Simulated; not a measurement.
# FY, PBE: a self-consistent calculation at fixed positions

Program: an electronic-structure code (development build), plane waves with its own PAW datasets. The cell is a crystal's, with a point defect. It was generated, and needn't be a real material.

## Input

Lengths are in Å, energies in eV and positions fractional. Keys for the starting density, mixing and convergence are left out.

```yaml
crystal:
  lattice:
    - [3.362809, 0.048875, -0.00275]
    - [0.048875, 3.481328, -0.042064]
    - [-0.00275, -0.042064, 3.456615]
  atoms:
    - { symbol: F, position: [0.997009, 0.951681, 0.999564] }
    - { symbol: "Y", position: [0.469614, 0.544267, 0.530487] }
kpoints:
  mp_grid: { grid: [5, 5, 5], shift: [0.5, 0.0, 0.5] }
magnetization:
  spin_polarized: false
scf:
  occupations: { method: fermi_dirac, width: 0.0221 }
hamiltonian:
  pseudopotentials: { kind: paw }
  xc: pbe
basis:
  ecutwfc: 420
```

## Result

- Free energy: -4657.1841 eV per cell, -2328.5921 eV per atom (its zero depends on the PAW datasets)
- Energy extrapolated to zero smearing: -4657.1816 eV per cell
- Valence electrons: 18
- k-points at the start of the run: 63
- Spin: not polarised

Electrons near each atom are the smooth valence density's integral over a sphere (radii in Å: F 0.96, Y 1.40). The spheres may overlap, only waves up to 11 Å⁻¹ are summed, and the values aren't ionic charges.

| Atom | Electrons |
|---|---|
| F 1 | 6.62 |
| Y 2 | 8.88 |

Long-wave Fourier components of the smooth valence density, as its integral over the cell times exp(-iG·r), in electrons:

| h k l | d, Å | Re | Im |
|---|---|---|---|
| 0 1 0 | 3.479 | -0.36 | 3.44 |
| 0 0 1 | 3.456 | -0.17 | 1.18 |
| 1 0 0 | 3.362 | -0.01 | -1.01 |
| 0 1 -1 | 2.482 | 8.78 | 1.07 |
| 1 1 0 | 2.453 | 8.58 | 1.16 |
| 0 1 1 | 2.423 | 8.12 | -0.38 |
| 1 0 -1 | 2.411 | 8.33 | 1.53 |
| 1 0 1 | 2.408 | 8.61 | 0.10 |
| 1 -1 0 | 2.384 | 7.96 | 0.44 |
| 1 1 -1 | 2.017 | 0.99 | 0.96 |
| 1 1 1 | 1.984 | 1.09 | 2.00 |
| 1 -1 1 | 1.977 | 1.14 | -1.83 |
| 1 -1 -1 | 1.948 | 1.59 | -2.69 |
| 0 2 0 | 1.740 | 4.57 | 0.75 |

This state isn't known to be the ground state.
